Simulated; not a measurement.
# Ti2Rh6Co2Sn2Pr2, a composed functional: a self-consistent calculation at fixed positions

Program: an electronic-structure code (development build), plane waves with its own PAW datasets. The cell is a stack of two films. It was generated, and needn't be a real material.

## Input

Lengths are in Å, energies in eV and positions fractional. Keys for the starting density, mixing and convergence are left out.

```yaml
crystal:
  lattice:
    - [4.102088, 0.004641, 0.095315]
    - [-0.004641, -4.160342, -0.130685]
    - [0.362011, 0.496349, 16.087256]
  atoms:
    - { symbol: Ti, position: [0.250033, 0.505505, 0.161773] }
    - { symbol: Ti, position: [0.224646, 0.481478, 0.394892] }
    - { symbol: Rh, position: [0.220162, 0.026587, 0.046981] }
    - { symbol: Rh, position: [0.256827, 0.964681, 0.248114] }
    - { symbol: Rh, position: [0.739474, 0.958574, 0.157819] }
    - { symbol: Rh, position: [0.716272, 0.963923, 0.367297] }
    - { symbol: Rh, position: [0.781354, 0.452581, 0.052429] }
    - { symbol: Rh, position: [0.673514, 0.477209, 0.281429] }
    - { symbol: Co, position: [0.07793, 0.337935, 0.713624] }
    - { symbol: Co, position: [0.559706, 0.849177, 0.723537] }
    - { symbol: Sn, position: [0.565015, 0.325086, 0.628688] }
    - { symbol: Sn, position: [0.988139, 0.81902, 0.81754] }
    - { symbol: Pr, position: [0.51342, 0.341065, 0.87294] }
    - { symbol: Pr, position: [0.952362, 0.883114, 0.564504] }
kpoints:
  mp_grid: { grid: [5, 4, 2], shift: [0.5, 0.5, 0.5] }
magnetization:
  spin_polarized: false
scf:
  occupations: { method: cold, width: 0.0306 }
  lower_state_search: "off"
hamiltonian:
  pseudopotentials: { kind: paw }
  xc: { exchange: { rpbe: 0.72, b88: 0.28 }, correlation: vwn5 }
basis:
  ecutwfc: 420
```

## Result

- Free energy: -80380.2316 eV per cell, -5741.4451 eV per atom (its zero depends on the PAW datasets)
- Energy extrapolated to zero smearing: -80380.2315 eV per cell
- Valence electrons: 214
- k-points at the start of the run: 20
- Spin: not polarised

Electrons near each atom are the smooth valence density's integral over a sphere (radii in Å: Ti 1.40, Rh 1.40, Co 1.39, Sn 1.40, Pr 1.40). The spheres may overlap, only waves up to 11 Å⁻¹ are summed, and the values aren't ionic charges.

| Atom | Electrons |
|---|---|
| Ti 1 | 11.17 |
| Ti 2 | 10.62 |
| Rh 3 | 16.17 |
| Rh 4 | 16.54 |
| Rh 5 | 16.44 |
| Rh 6 | 16.27 |
| Rh 7 | 16.22 |
| Rh 8 | 16.44 |
| Co 9 | 16.77 |
| Co 10 | 16.79 |
| Sn 11 | 12.81 |
| Sn 12 | 12.63 |
| Pr 13 | 10.51 |
| Pr 14 | 10.62 |

Long-wave Fourier components of the smooth valence density, as its integral over the cell times exp(-iG·r), in electrons:

| h k l | d, Å | Re | Im |
|---|---|---|---|
| 0 0 1 | 16.051 | 10.4 | -17.6 |
| 0 0 2 | 8.025 | -46.3 | -23.3 |
| 0 0 3 | 5.350 | 20.6 | -23.7 |
| 0 1 0 | 4.154 | 10.2 | -1.19 |
| 1 0 0 | 4.099 | -4.07 | 13.2 |
| 0 1 -1 | 4.084 | -4.45 | 3.04 |
| 1 0 1 | 4.016 | 6.29 | 0.48 |
| 0 0 4 | 4.013 | -4.03 | -12.2 |
| 0 1 1 | 3.962 | 5.69 | -8.97 |
| 1 0 -1 | 3.929 | 1.35 | -11.2 |
| 0 1 -2 | 3.787 | 4.45 | -5.70 |
| 1 0 2 | 3.720 | 9.77 | -3.69 |
| 0 1 2 | 3.599 | -12.3 | -13.2 |
| 1 0 -2 | 3.585 | 11.8 | 2.10 |

This state isn't known to be the ground state.
